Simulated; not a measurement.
# AlF4O, PBE: a self-consistent calculation at fixed positions

Program: an electronic-structure code (development build), plane waves with its own PAW datasets. The system is an isolated atom, molecule or cluster in a periodic box.

## Input

Lengths are in Å, energies in eV and positions fractional. Keys for the starting density, mixing and convergence are left out.

```yaml
crystal:
  lattice:
    - [12.338322, 0.0, 0.0]
    - [0.0, 12.096208, 0.0]
    - [0.0, 0.0, 12.808723]
  atoms:
    - { symbol: Al, position: [0.495277944, 0.494391566, 0.500527922], spin: 0.1667 }
    - { symbol: F, position: [0.415589926, 0.597677264, 0.554604517], spin: 0.1667 }
    - { symbol: F, position: [0.385105441, 0.402322736, 0.501413007], spin: 0.1667 }
    - { symbol: O, position: [0.534579478, 0.447533797, 0.621747401], spin: 0.1667 }
    - { symbol: F, position: [0.479498224, 0.52507322, 0.378252599], spin: 0.1667 }
    - { symbol: F, position: [0.614894559, 0.579590219, 0.496364262], spin: 0.1667 }
kpoints:
  mp_grid: { grid: [1, 1, 1], shift: [0.0, 0.0, 0.0] }
magnetization:
  spin_polarized: true
scf:
  occupations: { method: fermi_dirac }
hamiltonian:
  pseudopotentials: { kind: paw }
  xc: pbe
basis:
  ecutwfc: 420
```

## Result

- Free energy: -4333.2608 eV per cell, -722.2101 eV per atom (its zero depends on the PAW datasets)
- Energy extrapolated to zero smearing: -4333.1791 eV per cell
- Valence electrons: 37
- k-points at the start of the run: 1
- Spin: collinear
- Total spin moment of the cell: about 3.0 μB

Electrons near each atom are the smooth valence density's integral over a sphere (radii in Å: Al 1.40, F 0.96, O 0.95). The spheres may overlap, only waves up to 11 Å⁻¹ are summed, and the values aren't ionic charges. The spin moments are the program's own, from other spheres that don't overlap.

| Atom | Electrons | Spin moment, μB |
|---|---|---|
| Al 1 | 5.65 | -0.01 |
| F 2 | 6.59 | 0.37 |
| F 3 | 6.60 | 0.31 |
| O 4 | 5.25 | 1.21 |
| F 5 | 6.67 | 0.25 |
| F 6 | 6.57 | 0.36 |

Long-wave Fourier components of the smooth valence density, as its integral over the cell times exp(-iG·r), in electrons:

| h k l | d, Å | Re | Im |
|---|---|---|---|
| 0 0 1 | 12.809 | -32.2 | 1.47 |
| 1 0 0 | 12.338 | -31.5 | -3.32 |
| 0 1 0 | 12.096 | -32.3 | 2.55 |
| 1 0 1 | 8.886 | 26.8 | 2.08 |
| 1 0 -1 | 8.886 | 27.1 | 4.24 |
| 0 1 1 | 8.794 | 28.7 | -3.36 |
| 0 1 -1 | 8.794 | 27.0 | -1.66 |
| 1 1 0 | 8.638 | 25.3 | 0.21 |
| 1 -1 0 | 8.638 | 30.0 | 4.55 |
| 1 1 1 | 7.161 | -21.5 | 1.30 |
| 1 1 -1 | 7.161 | -20.3 | -1.53 |
| 1 -1 1 | 7.161 | -24.8 | -4.76 |
| 1 -1 -1 | 7.161 | -27.3 | -4.07 |
| 0 0 2 | 6.404 | 20.7 | -2.90 |

This state isn't known to be the ground state.
